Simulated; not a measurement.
# NdMg, r2SCAN: a self-consistent calculation at fixed positions

Program: an electronic-structure code (development build), plane waves with its own PAW datasets. The cell is a known structure type with other elements put in, at an estimated volume. It was generated, and needn't be a real material.

## Input

Lengths are in Å, energies in eV and positions fractional. Keys for the starting density, mixing and convergence are left out.

```yaml
crystal:
  lattice:
    - [3.63473, 0.0, 0.0]
    - [0.0, 3.63473, 0.0]
    - [0.0, 0.0, 3.63473]
  atoms:
    - { symbol: Nd, position: [0.5, 0.5, 0.5] }
    - { symbol: Mg, position: [0.0, 0.0, 0.0] }
kpoints:
  mp_grid: { grid: [5, 5, 5], shift: [0.0, 0.0, 0.0] }
magnetization:
  spin_polarized: false
scf:
  occupations: { method: fermi_dirac }
  lower_state_search: standard
hamiltonian:
  pseudopotentials: { kind: paw }
  xc: r2scan
basis:
  ecutwfc: 500
```

## Result

- Free energy: -9268.6753 eV per cell, -4634.3376 eV per atom (its zero depends on the PAW datasets)
- Energy extrapolated to zero smearing: -9268.5222 eV per cell
- Valence electrons: 24
- k-points at the start of the run: 63 (the crystal's symmetry wasn't imposed)
- Spin: not polarised

Electrons near each atom are the smooth valence density's integral over a sphere (radii in Å: Nd 1.40, Mg 1.40). The spheres may overlap, only waves up to 11 Å⁻¹ are summed, and the values aren't ionic charges.

| Atom | Electrons |
|---|---|
| Nd 1 | 11.66 |
| Mg 2 | 9.10 |

Long-wave Fourier components of the smooth valence density, as its integral over the cell times exp(-iG·r), in electrons:

| h k l | d, Å | Re | Im |
|---|---|---|---|
| 0 0 1 | 3.635 | -0.31 | 0.00 |
| 0 1 0 | 3.635 | -0.31 | 0.00 |
| 1 0 0 | 3.635 | -0.31 | 0.00 |
| 0 1 1 | 2.570 | 11.8 | 0.00 |
| 0 1 -1 | 2.570 | 11.8 | 0.00 |
| 1 0 1 | 2.570 | 11.8 | 0.00 |
| 1 0 -1 | 2.570 | 11.8 | 0.00 |
| 1 1 0 | 2.570 | 11.8 | 0.00 |
| 1 -1 0 | 2.570 | 11.8 | 0.00 |
| 1 1 1 | 2.099 | 2.23 | 0.00 |
| 1 1 -1 | 2.099 | 2.23 | 0.00 |
| 1 -1 1 | 2.099 | 2.23 | 0.00 |
| 1 -1 -1 | 2.099 | 2.23 | 0.00 |
| 0 0 2 | 1.817 | 7.84 | 0.00 |

This state isn't known to be the ground state.
